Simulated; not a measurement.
# Bi2Ag2Ba, BLYP: a self-consistent calculation at fixed positions

Program: an electronic-structure code (development build), plane waves with its own PAW datasets. The cell is a known structure type with other elements put in, at an estimated volume. It was generated, and needn't be a real material.

## Input

Lengths are in Å, energies in eV and positions fractional. Keys for the starting density, mixing and convergence are left out.

```yaml
crystal:
  lattice:
    - [0.0, 4.954161, 0.0]
    - [4.954161, 0.0, 0.0]
    - [2.47708, 2.47708, -5.781657]
  atoms:
    - { symbol: Bi, position: [0.38, 0.38, 0.24] }
    - { symbol: Bi, position: [0.62, 0.62, 0.76] }
    - { symbol: Ag, position: [0.75, 0.25, 0.5] }
    - { symbol: Ag, position: [0.25, 0.75, 0.5] }
    - { symbol: Ba, position: [0.0, 0.0, 0.0] }
kpoints:
  mp_grid: { grid: [4, 4, 3], shift: [0.5, 0.5, 0.5] }
magnetization:
  spin_polarized: false
scf:
  occupations: { method: fermi_dirac }
  lower_state_search: "off"
hamiltonian:
  pseudopotentials: { kind: paw }
  xc: blyp
basis:
  ecutwfc: 420
```

## Result

- Free energy: -46031.7630 eV per cell, -9206.3526 eV per atom (its zero depends on the PAW datasets)
- Energy extrapolated to zero smearing: -46031.7410 eV per cell
- Valence electrons: 78
- k-points at the start of the run: 16
- Spin: not polarised

Electrons near each atom are the smooth valence density's integral over a sphere (radii in Å: Bi 1.40, Ag 1.40, Ba 1.40). The spheres may overlap, only waves up to 11 Å⁻¹ are summed, and the values aren't ionic charges.

| Atom | Electrons |
|---|---|
| Bi 1 | 13.04 |
| Bi 2 | 13.04 |
| Ag 3 | 18.08 |
| Ag 4 | 18.08 |
| Ba 5 | 7.36 |

Long-wave Fourier components of the smooth valence density, as its integral over the cell times exp(-iG·r), in electrons:

| h k l | d, Å | Re | Im |
|---|---|---|---|
| 0 0 1 | 5.782 | -25.1 | 0.00 |
| 0 1 0 | 4.554 | -10.3 | 0.00 |
| 0 1 1 | 4.554 | -10.3 | 0.00 |
| 1 0 0 | 4.554 | -10.3 | 0.00 |
| 1 0 1 | 4.554 | -10.3 | 0.00 |
| 1 1 1 | 3.503 | -5.25 | 0.00 |
| 1 -1 0 | 3.503 | -5.27 | 0.00 |
| 0 1 -1 | 3.042 | 13.8 | 0.00 |
| 1 0 -1 | 3.042 | 13.8 | 0.00 |
| 0 1 2 | 3.042 | 13.8 | 0.00 |
| 1 0 2 | 3.042 | 13.8 | 0.00 |
| 1 1 0 | 2.996 | 29.7 | 0.00 |
| 1 1 2 | 2.996 | 29.7 | 0.00 |
| 1 -1 1 | 2.996 | 29.7 | 0.00 |

This state isn't known to be the ground state.
